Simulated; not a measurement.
# Cs2H6B6, PBE: a self-consistent calculation at fixed positions

Program: an electronic-structure code (development build), plane waves with its own PAW datasets. The cell is strained, with displaced atoms. It was generated, and needn't be a real material.

## Input

Lengths are in Å, energies in eV and positions fractional. Keys for the starting density, mixing and convergence are left out.

```yaml
crystal:
  lattice:
    - [0.016311, 4.773042, 4.6281]
    - [4.709919, -0.035062, 4.679473]
    - [4.695166, 4.809662, -0.020308]
  atoms:
    - { symbol: Cs, position: [0.252713, 0.245905, 0.253686] }
    - { symbol: Cs, position: [0.74777, 0.746656, 0.750088] }
    - { symbol: H, position: [0.760796, 0.251012, 0.238844] }
    - { symbol: H, position: [0.236482, 0.753244, 0.249687] }
    - { symbol: H, position: [0.247729, 0.757857, 0.75332] }
    - { symbol: H, position: [0.757337, 0.23964, 0.755944] }
    - { symbol: H, position: [0.254261, 0.238766, 0.747958] }
    - { symbol: H, position: [0.754857, 0.760243, 0.249951] }
    - { symbol: B, position: [0.871924, 0.12715, 0.12553] }
    - { symbol: B, position: [0.1315, 0.864458, 0.12152] }
    - { symbol: B, position: [0.132992, 0.873299, 0.870356] }
    - { symbol: B, position: [0.872688, 0.121189, 0.867948] }
    - { symbol: B, position: [0.122044, 0.127025, 0.877056] }
    - { symbol: B, position: [0.873821, 0.87176, 0.135727] }
kpoints:
  mp_grid: { grid: [4, 4, 4], shift: [0.0, 0.0, 0.5] }
magnetization:
  spin_polarized: true
scf:
  occupations: { method: fermi_dirac }
hamiltonian:
  pseudopotentials: { kind: paw }
  xc: pbe
basis:
  ecutwfc: 420
```

## Result

- Free energy: -12375.5211 eV per cell, -883.9658 eV per atom (its zero depends on the PAW datasets)
- Energy extrapolated to zero smearing: -12375.5211 eV per cell
- Valence electrons: 42
- k-points at the start of the run: 32
- Spin: collinear, with every site's spin moment under 0.01 μB

Electrons near each atom are the smooth valence density's integral over a sphere (radii in Å: Cs 1.40, H 0.66, B 1.15). The spheres may overlap, only waves up to 11 Å⁻¹ are summed, and the values aren't ionic charges.

| Atom | Electrons |
|---|---|
| Cs 1 | 6.69 |
| Cs 2 | 6.69 |
| H 3 | 0.85 |
| H 4 | 0.84 |
| H 5 | 0.87 |
| H 6 | 0.87 |
| H 7 | 0.83 |
| H 8 | 0.89 |
| B 9 | 3.82 |
| B 10 | 3.83 |
| B 11 | 3.88 |
| B 12 | 3.73 |
| B 13 | 3.85 |
| B 14 | 3.89 |

Long-wave Fourier components of the smooth valence density, as its integral over the cell times exp(-iG·r), in electrons:

| h k l | d, Å | Re | Im |
|---|---|---|---|
| 0 1 0 | 5.490 | 10.5 | 0.16 |
| 0 0 1 | 5.467 | 10.2 | 0.02 |
| 1 1 1 | 5.437 | 10.9 | 0.12 |
| 1 0 0 | 5.411 | 10.1 | -0.05 |
| 1 0 1 | 4.809 | -0.44 | -0.03 |
| 0 1 1 | 4.694 | -0.39 | 0.09 |
| 1 1 0 | 4.663 | -0.30 | -0.14 |
| 0 1 -1 | 3.373 | 8.97 | 0.07 |
| 1 1 2 | 3.360 | 9.02 | -0.29 |
| 1 -1 0 | 3.358 | 8.86 | -0.18 |
| 2 1 1 | 3.323 | 8.92 | -0.09 |
| 1 2 1 | 3.320 | 8.91 | 0.82 |
| 1 0 -1 | 3.297 | 8.60 | 0.10 |
| 1 -1 1 | 2.899 | 1.37 | 0.00 |

This state isn't known to be the ground state.
